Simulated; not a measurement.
# Ti6C4Al2, PBE: a self-consistent calculation at fixed positions

Program: an electronic-structure code (development build), plane waves with its own PAW datasets. The cell is strained, with displaced atoms. It was generated, and needn't be a real material.

## Input

Lengths are in Å, energies in eV and positions fractional. Keys for the starting density, mixing and convergence are left out.

```yaml
crystal:
  lattice:
    - [1.537354, 2.588306, 0.052057]
    - [-1.63613, 2.645335, 0.059518]
    - [-0.045494, 0.392756, 19.440473]
  atoms:
    - { symbol: Ti, position: [0.995966, 0.972398, 0.002655] }
    - { symbol: Ti, position: [0.003802, 0.005143, 0.506438] }
    - { symbol: C, position: [0.391714, 0.270563, 0.573513] }
    - { symbol: C, position: [0.654077, 0.696502, 0.074022] }
    - { symbol: C, position: [0.367607, 0.296926, 0.92168] }
    - { symbol: C, position: [0.694138, 0.728728, 0.44126] }
    - { symbol: Ti, position: [0.373413, 0.300655, 0.128176] }
    - { symbol: Ti, position: [0.657011, 0.654272, 0.619022] }
    - { symbol: Ti, position: [0.222543, 0.336471, 0.378501] }
    - { symbol: Ti, position: [0.74723, 0.579249, 0.877956] }
    - { symbol: Al, position: [0.029892, 0.021326, 0.241825] }
    - { symbol: Al, position: [0.00478, 0.035849, 0.752564] }
kpoints:
  mp_grid: { grid: [7, 6, 1], shift: [0.5, 0.0, 0.5] }
magnetization:
  spin_polarized: false
scf:
  occupations: { method: fermi_dirac }
  lower_state_search: "off"
hamiltonian:
  pseudopotentials: { kind: paw }
  xc: pbe
basis:
  ecutwfc: 420
```

## Result

- Free energy: -17082.8763 eV per cell, -1423.5730 eV per atom (its zero depends on the PAW datasets)
- Energy extrapolated to zero smearing: -17082.7887 eV per cell
- Valence electrons: 94
- k-points at the start of the run: 22
- Spin: not polarised

Electrons near each atom are the smooth valence density's integral over a sphere (radii in Å: Ti 1.40, C 1.06, Al 1.40). The spheres may overlap, only waves up to 11 Å⁻¹ are summed, and the values aren't ionic charges.

| Atom | Electrons |
|---|---|
| Ti 1 | 11.16 |
| Ti 2 | 11.56 |
| C 3 | 4.13 |
| C 4 | 3.96 |
| C 5 | 4.05 |
| C 6 | 3.96 |
| Ti 7 | 11.38 |
| Ti 8 | 11.58 |
| Ti 9 | 11.17 |
| Ti 10 | 11.66 |
| Al 11 | 1.98 |
| Al 12 | 1.90 |

Long-wave Fourier components of the smooth valence density, as its integral over the cell times exp(-iG·r), in electrons:

| h k l | d, Å | Re | Im |
|---|---|---|---|
| 0 0 1 | 19.428 | -0.51 | 0.26 |
| 0 0 2 | 9.714 | 28.3 | -1.83 |
| 0 0 3 | 6.476 | -3.12 | 2.30 |
| 0 0 4 | 4.857 | -19.0 | -1.10 |
| 0 0 5 | 3.885 | 0.71 | 1.80 |
| 0 0 6 | 3.238 | 2.07 | -2.17 |
| 0 0 7 | 2.775 | 2.04 | -2.51 |
| 0 1 0 | 2.757 | -3.22 | -2.65 |
| 0 1 1 | 2.739 | -12.1 | -3.39 |
| 0 1 -1 | 2.720 | 9.56 | 1.92 |
| 0 1 2 | 2.670 | 12.7 | -2.28 |
| 1 0 0 | 2.669 | 1.47 | 1.70 |
| 1 0 1 | 2.650 | -14.9 | 1.48 |
| 1 0 -1 | 2.637 | 11.6 | 2.38 |

This state isn't known to be the ground state.
